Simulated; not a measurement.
# TaCuN2, PBEsol with spin-orbit coupling: a self-consistent calculation at fixed positions

Program: an electronic-structure code (development build), plane waves with its own PAW datasets. The cell is strained, with displaced atoms. It was generated, and needn't be a real material.

## Input

Lengths are in Å, energies in eV and positions fractional. Keys for the starting density, mixing and convergence are left out.

```yaml
crystal:
  lattice:
    - [3.176192, -0.014134, -0.027911]
    - [-1.600336, 2.840923, 0.011515]
    - [-0.043575, -1.894459, 5.857077]
  atoms:
    - { symbol: Ta, position: [0.486066, 0.963351, 0.503032] }
    - { symbol: Cu, position: [0.042012, 0.012722, 0.023792], spin: 1, spin_axis: [-0.00708, -0.30774, 0.95144] }
    - { symbol: "N", position: [0.108702, 0.204254, 0.359984] }
    - { symbol: "N", position: [0.8839, 0.744909, 0.64246] }
kpoints:
  mp_grid: { grid: [7, 7, 3], shift: [0.5, 0.0, 0.0] }
magnetization:
  noncollinear: true
  spin_orbit: true
scf:
  occupations: { method: fermi_dirac }
hamiltonian:
  pseudopotentials: { kind: paw_fr }
  xc: pbesol
basis:
  ecutwfc: 420
```

## Result

- Free energy: -17175.6607 eV per cell, -4293.9152 eV per atom (its zero depends on the PAW datasets)
- Energy extrapolated to zero smearing: -17175.6603 eV per cell
- Valence electrons: 42
- k-points at the start of the run: 147
- Spin: spinor wavefunctions, with every site's spin moment under 0.01 μB

Electrons near each atom are the smooth valence density's integral over a sphere (radii in Å: Ta 1.40, Cu 1.40, N 1.02). The spheres may overlap, only waves up to 11 Å⁻¹ are summed, and the values aren't ionic charges.

| Atom | Electrons |
|---|---|
| Ta 1 | 11.92 |
| Cu 2 | 18.34 |
| N 3 | 5.12 |
| N 4 | 5.10 |

Long-wave Fourier components of the smooth valence density, as its integral over the cell times exp(-iG·r), in electrons:

| h k l | d, Å | Re | Im |
|---|---|---|---|
| 0 0 1 | 5.855 | 1.06 | -2.37 |
| 0 0 2 | 2.927 | 18.7 | -4.48 |
| 0 1 -1 | 2.798 | 12.7 | 0.26 |
| 1 -1 0 | 2.753 | 12.7 | -2.36 |
| 1 0 0 | 2.720 | 12.5 | -4.01 |
| 0 1 0 | 2.695 | 20.0 | 0.32 |
| 1 0 -1 | 2.645 | 19.1 | -0.95 |
| 1 -1 1 | 2.640 | 18.6 | -5.39 |
| 0 1 -2 | 2.383 | 11.8 | 3.13 |
| 1 -1 -1 | 2.365 | 12.2 | -0.32 |
| 1 0 1 | 2.320 | 11.0 | -4.86 |
| 0 1 1 | 2.204 | 3.63 | -4.33 |
| 1 0 -2 | 2.188 | 4.25 | -0.22 |
| 1 -1 2 | 2.165 | 2.89 | -4.32 |

This state isn't known to be the ground state.
